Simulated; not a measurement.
# PtCoS6, LDA: a self-consistent calculation at fixed positions

Program: an electronic-structure code (development build), plane waves with its own PAW datasets. The cell is a known structure type with other elements put in, at an estimated volume. It was generated, and needn't be a real material.

## Input

Lengths are in Å, energies in eV and positions fractional. Keys for the starting density, mixing and convergence are left out.

```yaml
crystal:
  lattice:
    - [5.927704, 0.0, 0.0]
    - [-2.963852, 5.133546, 0.0]
    - [0.0, -3.42236, 5.457436]
  atoms:
    - { symbol: Pt, position: [0.0, 0.0, 0.0] }
    - { symbol: Co, position: [0.5, 0.0, 0.5] }
    - { symbol: S, position: [0.236, 0.876, 0.751] }
    - { symbol: S, position: [0.875, 0.111, 0.751] }
    - { symbol: S, position: [0.64, 0.515, 0.751] }
    - { symbol: S, position: [0.764, 0.124, 0.249] }
    - { symbol: S, position: [0.125, 0.889, 0.249] }
    - { symbol: S, position: [0.36, 0.485, 0.249] }
kpoints:
  mp_grid: { grid: [4, 4, 4], shift: [0.0, 0.0, 0.5] }
magnetization:
  spin_polarized: false
scf:
  occupations: { method: fermi_dirac }
  lower_state_search: "off"
hamiltonian:
  pseudopotentials: { kind: paw }
  xc: lda
basis:
  ecutwfc: 420
```

## Result

- Free energy: -22520.9421 eV per cell, -2815.1178 eV per atom (its zero depends on the PAW datasets)
- Energy extrapolated to zero smearing: -22520.7829 eV per cell
- Valence electrons: 71
- k-points at the start of the run: 12
- Spin: not polarised

Electrons near each atom are the smooth valence density's integral over a sphere (radii in Å: Pt 1.40, Co 1.39, S 1.32). The spheres may overlap, only waves up to 11 Å⁻¹ are summed, and the values aren't ionic charges.

| Atom | Electrons |
|---|---|
| Pt 1 | 17.79 |
| Co 2 | 16.79 |
| S 3 | 5.20 |
| S 4 | 5.20 |
| S 5 | 5.20 |
| S 6 | 5.20 |
| S 7 | 5.20 |
| S 8 | 5.20 |

Long-wave Fourier components of the smooth valence density, as its integral over the cell times exp(-iG·r), in electrons:

| h k l | d, Å | Re | Im |
|---|---|---|---|
| 0 1 -1 | 4.898 | 0.95 | 0.00 |
| 1 0 0 | 4.898 | 0.95 | 0.00 |
| 1 -1 0 | 4.898 | 0.95 | 0.00 |
| 1 0 -1 | 4.349 | 31.9 | 0.00 |
| 1 -1 1 | 4.349 | 31.9 | 0.00 |
| 0 1 0 | 4.349 | 31.9 | 0.00 |
| 0 1 -2 | 3.200 | 21.6 | 0.00 |
| 1 0 1 | 3.200 | 21.6 | 0.00 |
| 1 -1 -1 | 3.200 | 21.6 | 0.00 |
| 2 -1 0 | 2.964 | 16.3 | 0.00 |
| 1 1 -1 | 2.964 | 16.3 | 0.00 |
| 1 -2 1 | 2.964 | 16.3 | 0.00 |
| 0 1 1 | 2.761 | -2.72 | 0.00 |
| 1 0 -2 | 2.761 | -2.72 | 0.00 |

This state isn't known to be the ground state.
